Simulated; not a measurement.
# Li3Zn2P2PbPd2, PBE: a self-consistent calculation at fixed positions

Program: an electronic-structure code (development build), plane waves with its own PAW datasets. The cell is a stack of two films. It was generated, and needn't be a real material.

## Input

Lengths are in Å, energies in eV and positions fractional. Keys for the starting density, mixing and convergence are left out.

```yaml
crystal:
  lattice:
    - [4.200761, -0.019855, 0.005178]
    - [2.083185, 3.615187, -0.019127]
    - [0.012876, -0.062352, 10.724533]
  atoms:
    - { symbol: Li, position: [0.877066, 0.560563, 0.069026] }
    - { symbol: Li, position: [0.194662, 0.905981, 0.342888] }
    - { symbol: Zn, position: [0.517192, 0.249899, 0.212646] }
    - { symbol: Zn, position: [0.843987, 0.549929, 0.487253] }
    - { symbol: P, position: [0.200903, 0.899393, 0.138918] }
    - { symbol: P, position: [0.491369, 0.235506, 0.429843] }
    - { symbol: Pb, position: [0.571245, 0.498909, 0.743553] }
    - { symbol: Li, position: [0.250054, 0.130186, 0.935098] }
    - { symbol: Pd, position: [0.923479, 0.819152, 0.832182] }
    - { symbol: Pd, position: [0.27464, 0.132941, 0.641984] }
kpoints:
  mp_grid: { grid: [5, 5, 2], shift: [0.0, 0.0, 0.5] }
magnetization:
  spin_polarized: false
scf:
  occupations: { method: fermi_dirac }
  lower_state_search: "off"
hamiltonian:
  pseudopotentials: { kind: paw }
  xc: pbe
basis:
  ecutwfc: 420
```

## Result

- Free energy: -34617.7819 eV per cell, -3461.7782 eV per atom (its zero depends on the PAW datasets)
- Energy extrapolated to zero smearing: -34617.7324 eV per cell
- Valence electrons: 93
- k-points at the start of the run: 25
- Spin: not polarised

Electrons near each atom are the smooth valence density's integral over a sphere (radii in Å: Li 1.40, Zn 1.40, P 1.39, Pb 1.40, Pd 1.40). The spheres may overlap, only waves up to 11 Å⁻¹ are summed, and the values aren't ionic charges.

| Atom | Electrons |
|---|---|
| Li 1 | 2.84 |
| Li 2 | 3.13 |
| Zn 3 | 11.37 |
| Zn 4 | 11.39 |
| P 5 | 4.61 |
| P 6 | 4.68 |
| Pb 7 | 12.36 |
| Li 8 | 2.90 |
| Pd 9 | 17.46 |
| Pd 10 | 17.45 |

Long-wave Fourier components of the smooth valence density, as its integral over the cell times exp(-iG·r), in electrons:

| h k l | d, Å | Re | Im |
|---|---|---|---|
| 0 0 1 | 10.724 | -9.29 | 21.6 |
| 0 0 2 | 5.362 | -17.5 | -4.44 |
| 1 0 0 | 3.650 | -1.89 | 0.34 |
| 0 1 0 | 3.625 | 0.41 | -4.78 |
| 1 1 0 | 3.620 | -9.91 | 3.25 |
| 0 0 3 | 3.575 | -14.6 | -2.31 |
| 1 0 1 | 3.463 | 4.15 | 11.0 |
| 1 0 -1 | 3.447 | 3.04 | -5.71 |
| 0 1 -1 | 3.446 | 15.2 | 6.70 |
| 1 1 -1 | 3.434 | 5.73 | 18.3 |
| 1 1 1 | 3.426 | 16.4 | 10.2 |
| 0 1 1 | 3.422 | -3.43 | 10.5 |
| 1 0 2 | 3.028 | -0.84 | 16.4 |
| 0 1 -2 | 3.020 | 13.1 | 6.14 |

This state isn't known to be the ground state.
